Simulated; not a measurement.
# Se2Ru4, PBE: a self-consistent calculation at fixed positions

Program: an electronic-structure code (development build), plane waves with its own PAW datasets. The cell is a known structure type with other elements put in, at an estimated volume. It was generated, and needn't be a real material.

## Input

Lengths are in Å, energies in eV and positions fractional. Keys for the starting density, mixing and convergence are left out.

```yaml
crystal:
  lattice:
    - [0.0, 3.706711, 3.706711]
    - [3.706711, 0.0, 3.706711]
    - [3.706711, 3.706711, 0.0]
  atoms:
    - { symbol: Se, position: [0.0, 0.0, 0.0] }
    - { symbol: Se, position: [0.25, 0.25, 0.25] }
    - { symbol: Ru, position: [0.625, 0.625, 0.625] }
    - { symbol: Ru, position: [0.125, 0.625, 0.625] }
    - { symbol: Ru, position: [0.625, 0.625, 0.125] }
    - { symbol: Ru, position: [0.625, 0.125, 0.625] }
kpoints:
  mp_grid: { grid: [4, 4, 4], shift: [0.0, 0.0, 0.0] }
magnetization:
  spin_polarized: false
scf:
  occupations: { method: fermi_dirac }
  lower_state_search: "off"
hamiltonian:
  pseudopotentials: { kind: paw }
  xc: pbe
basis:
  ecutwfc: 420
```

## Result

- Free energy: -34447.3817 eV per cell, -5741.2303 eV per atom (its zero depends on the PAW datasets)
- Energy extrapolated to zero smearing: -34447.1914 eV per cell
- Valence electrons: 96
- k-points at the start of the run: 8
- Spin: not polarised

Electrons near each atom are the smooth valence density's integral over a sphere (radii in Å: Se 1.40, Ru 1.40). The spheres may overlap, only waves up to 11 Å⁻¹ are summed, and the values aren't ionic charges.

| Atom | Electrons |
|---|---|
| Se 1 | 14.72 |
| Se 2 | 14.72 |
| Ru 3 | 15.17 |
| Ru 4 | 15.17 |
| Ru 5 | 15.17 |
| Ru 6 | 15.17 |

Long-wave Fourier components of the smooth valence density, as its integral over the cell times exp(-iG·r), in electrons:

| h k l | d, Å | Re | Im |
|---|---|---|---|
| 0 0 1 | 4.280 | -4.47 | 4.47 |
| 0 1 0 | 4.280 | -4.47 | 4.47 |
| 1 0 0 | 4.280 | -4.47 | 4.47 |
| 1 1 1 | 4.280 | -4.47 | -4.47 |
| 0 1 -1 | 2.621 | 19.6 | 0.00 |
| 1 0 -1 | 2.621 | 19.6 | 0.00 |
| 1 1 2 | 2.621 | 19.6 | 0.00 |
| 1 2 1 | 2.621 | 19.6 | 0.00 |
| 1 -1 0 | 2.621 | 19.6 | 0.00 |
| 2 1 1 | 2.621 | 19.6 | 0.00 |
| 0 1 2 | 2.235 | 18.3 | 18.3 |
| 0 2 1 | 2.235 | 18.3 | 18.3 |
| 1 0 2 | 2.235 | 18.3 | 18.3 |
| 1 1 -1 | 2.235 | 18.3 | -18.3 |

This state isn't known to be the ground state.
